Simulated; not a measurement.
# TiF3Tl, PBE +U: a self-consistent calculation at fixed positions

Program: an electronic-structure code (development build), plane waves with its own PAW datasets. The cell is a known structure type with other elements put in, at an estimated volume. It was generated, and needn't be a real material.

## Input

Lengths are in Å, energies in eV and positions fractional. Keys for the starting density, mixing and convergence are left out.

```yaml
crystal:
  lattice:
    - [4.33965314, 0.0, 0.0]
    - [0.0, 4.33965314, 0.0]
    - [0.0, 0.0, 4.33965314]
  atoms:
    - { symbol: Ti, position: [0.0, 0.0, 0.0], spin: -1.0 }
    - { symbol: F, position: [0.5, 0.0, 0.0] }
    - { symbol: F, position: [0.0, 0.5, 0.0] }
    - { symbol: F, position: [0.0, 0.0, 0.5] }
    - { symbol: Tl, position: [0.5, 0.5, 0.5] }
kpoints:
  mp_grid: { grid: [4, 4, 4], shift: [0.5, 0.5, 0.5] }
magnetization:
  spin_polarized: true
scf:
  occupations: { method: gaussian, width: 0.0293 }
hamiltonian:
  pseudopotentials: { kind: paw }
  xc: pbe
  hubbard:
    projectors: all-electron-ortho-atomic
    sites: [{ species: Ti, l: d, u_eff: 4.16 }]
basis:
  ecutwfc: 420
```

## Result

- Free energy: -16371.1115 eV per cell, -3274.2223 eV per atom (its zero depends on the PAW datasets)
- Valence electrons: 46
- Spin: collinear
- Total spin moment of the cell: about -2.0 μB

Electrons near each atom are the smooth valence density's integral over a sphere (radii in Å: Ti 1.40, F 0.96, Tl 1.40). The spheres may overlap, only waves up to 11 Å⁻¹ are summed, and the values aren't ionic charges. The spin moments are the program's own, from other spheres that don't overlap.

| Atom | Electrons | Spin moment, μB |
|---|---|---|
| Ti 1 | 10.83 | -1.43 |
| F 2 | 6.71 | -0.02 |
| F 3 | 6.71 | -0.02 |
| F 4 | 6.71 | -0.02 |
| Tl 5 | 11.09 | 0.00 |

Eigenvalues of the Hubbard occupation matrices (spin up; spin down):

- Ti 1 3d: 0.03 0.03 0.03 0.09 0.09; 0.04 0.09 0.09 0.99 0.99

Long-wave Fourier components of the smooth valence density, as its integral over the cell times exp(-iG·r), in electrons:

| h k l | d, Å | Re | Im |
|---|---|---|---|
| 0 0 1 | 4.340 | 6.14 | 0.00 |
| 0 1 0 | 4.340 | 6.14 | 0.00 |
| 1 0 0 | 4.340 | 6.14 | 0.00 |
| 0 1 1 | 3.069 | 8.89 | 0.00 |
| 0 1 -1 | 3.069 | 9.01 | 0.00 |
| 1 0 1 | 3.069 | 8.89 | 0.00 |
| 1 0 -1 | 3.069 | 9.01 | 0.00 |
| 1 1 0 | 3.069 | 9.01 | 0.00 |
| 1 -1 0 | 3.069 | 8.89 | 0.00 |
| 1 1 1 | 2.506 | -14.0 | 0.00 |
| 1 1 -1 | 2.506 | -13.9 | 0.00 |
| 1 -1 1 | 2.506 | -14.0 | 0.00 |
| 1 -1 -1 | 2.506 | -14.0 | 0.00 |
| 0 0 2 | 2.170 | 23.0 | 0.00 |

This state isn't known to be the ground state.
